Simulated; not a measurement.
# Mn2F6, LDA +U: a self-consistent calculation at fixed positions

Program: an electronic-structure code (development build), plane waves with its own PAW datasets. The cell is a known structure type with other elements put in, at an estimated volume. It was generated, and needn't be a real material.

## Input

Lengths are in Å, energies in eV and positions fractional. Keys for the starting density, mixing and convergence are left out.

```yaml
crystal:
  lattice:
    - [3.90579155, 0.0, 0.0]
    - [0.0, 3.90579155, 0.0]
    - [0.0, 0.0, 7.81158309]
  atoms:
    - { symbol: Mn, position: [0.0, 0.0, 0.0], spin: 2.8 }
    - { symbol: Mn, position: [0.0, 0.0, 0.5], spin: -2.8 }
    - { symbol: F, position: [0.5, 0.0, 0.0] }
    - { symbol: F, position: [0.5, 0.0, 0.5] }
    - { symbol: F, position: [0.0, 0.5, 0.0] }
    - { symbol: F, position: [0.0, 0.5, 0.5] }
    - { symbol: F, position: [0.0, 0.0, 0.25] }
    - { symbol: F, position: [0.0, 0.0, 0.75] }
  symmetry: { detect: false, time_reversal: true }
kpoints:
  mp_grid: { grid: [5, 5, 3], shift: [0.0, 0.0, 0.5] }
magnetization:
  spin_polarized: true
scf:
  occupations: { method: gaussian, width: 0.0177 }
hamiltonian:
  pseudopotentials: { kind: paw }
  xc: lda
  hubbard:
    projectors: all-electron-ortho-atomic
    sites: [{ species: Mn, l: d, u_eff: 1.73 }]
basis:
  ecutwfc: 420
```

## Result

- Free energy: -12444.8154 eV per cell, -1555.6019 eV per atom (its zero depends on the PAW datasets)
- Energy extrapolated to zero smearing: -12444.8151 eV per cell
- Valence electrons: 72
- k-points at the start of the run: 38
- Spin: collinear
- Total spin moment of the cell: about -8.0 μB

Electrons near each atom are the smooth valence density's integral over a sphere (radii in Å: Mn 1.40, F 0.96). The spheres may overlap, only waves up to 11 Å⁻¹ are summed, and the values aren't ionic charges. The spin moments are the program's own, from other spheres that don't overlap.

| Atom | Electrons | Spin moment, μB |
|---|---|---|
| Mn 1 | 14.83 | -3.39 |
| Mn 2 | 14.83 | -3.39 |
| F 3 | 6.69 | -0.03 |
| F 4 | 6.69 | -0.03 |
| F 5 | 6.69 | -0.03 |
| F 6 | 6.69 | -0.03 |
| F 7 | 6.69 | -0.03 |
| F 8 | 6.69 | -0.03 |

Long-wave Fourier components of the smooth valence density, as the integral over the cell of the density times exp(-iG·r), in electrons:

| h k l | d, Å | Re | Im |
|---|---|---|---|
| 0 1 0 | 3.906 | 35.0 | 0.00 |
| 1 0 0 | 3.906 | 35.0 | 0.00 |
| 0 0 2 | 3.906 | 35.0 | 0.00 |
| 1 1 0 | 2.762 | 8.86 | 0.00 |
| 1 -1 0 | 2.762 | 8.86 | 0.00 |
| 0 1 2 | 2.762 | 8.86 | 0.00 |
| 0 1 -2 | 2.762 | 8.86 | 0.00 |
| 1 0 2 | 2.762 | 8.86 | 0.00 |
| 1 0 -2 | 2.762 | 8.86 | 0.00 |
| 1 1 2 | 2.255 | -10.0 | 0.00 |
| 1 1 -2 | 2.255 | -10.0 | 0.00 |
| 1 -1 2 | 2.255 | -10.0 | 0.00 |
| 1 -1 -2 | 2.255 | -10.0 | 0.00 |
| 0 2 0 | 1.953 | 37.8 | 0.00 |

This state isn't known to be the ground state.
